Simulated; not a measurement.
# Co2B2Ho, a composed functional: a self-consistent calculation at fixed positions

Program: an electronic-structure code (development build), plane waves with its own PAW datasets. The cell is disordered. It was generated, and needn't be a real material.

## Input

Lengths are in Å, energies in eV and positions fractional. Keys for the starting density, mixing and convergence are left out.

```yaml
crystal:
  lattice:
    - [3.733292, 0.470643, -0.037898]
    - [-0.142978, 4.074899, 0.212475]
    - [-0.008037, 0.498379, 4.305151]
  atoms:
    - { symbol: Co, position: [0.8163, 0.401895, 0.342828] }
    - { symbol: Co, position: [0.860087, 0.935691, 0.754609] }
    - { symbol: B, position: [0.315897, 0.403253, 0.547359] }
    - { symbol: B, position: [0.956454, 0.417404, 0.831402] }
    - { symbol: Ho, position: [0.356578, 0.961524, 0.207666] }
kpoints:
  mp_grid: { grid: [5, 5, 4], shift: [0.0, 0.0, 0.5] }
magnetization:
  spin_polarized: false
scf:
  occupations: { method: fermi_dirac, width: 0.0226 }
  lower_state_search: standard
hamiltonian:
  pseudopotentials: { kind: paw }
  xc: { exchange: r2scan, correlation: pbe }
basis:
  ecutwfc: 500
```

## Result

- Free energy: -21899.2149 eV per cell, -4379.8430 eV per atom (its zero depends on the PAW datasets)
- Energy extrapolated to zero smearing: -21899.1952 eV per cell
- Valence electrons: 61
- k-points at the start of the run: 50
- Spin: not polarised

Electrons near each atom are the smooth valence density's integral over a sphere (radii in Å: Co 1.39, B 1.15, Ho 1.40). The spheres may overlap, only waves up to 11 Å⁻¹ are summed, and the values aren't ionic charges.

| Atom | Electrons |
|---|---|
| Co 1 | 17.10 |
| Co 2 | 16.79 |
| B 3 | 2.80 |
| B 4 | 2.84 |
| Ho 5 | 19.10 |

Long-wave Fourier components of the smooth valence density, as its integral over the cell times exp(-iG·r), in electrons:

| h k l | d, Å | Re | Im |
|---|---|---|---|
| 0 0 1 | 4.273 | -4.18 | -11.1 |
| 0 1 0 | 4.009 | 13.7 | -0.93 |
| 1 0 0 | 3.748 | 5.95 | 10.2 |
| 0 1 1 | 3.203 | 3.06 | 11.8 |
| 1 1 0 | 2.870 | -0.58 | -11.8 |
| 1 0 -1 | 2.835 | 6.37 | -19.7 |
| 1 0 1 | 2.800 | -13.3 | 4.96 |
| 0 1 -1 | 2.707 | 16.2 | -1.15 |
| 1 -1 0 | 2.622 | -9.34 | -7.24 |
| 1 1 1 | 2.514 | -32.8 | 7.84 |
| 1 -1 -1 | 2.363 | 18.6 | -24.4 |
| 1 1 -1 | 2.270 | 25.6 | -2.56 |
| 0 0 2 | 2.136 | -22.5 | 5.13 |
| 1 -1 1 | 2.126 | -12.8 | 24.6 |

This state isn't known to be the ground state.
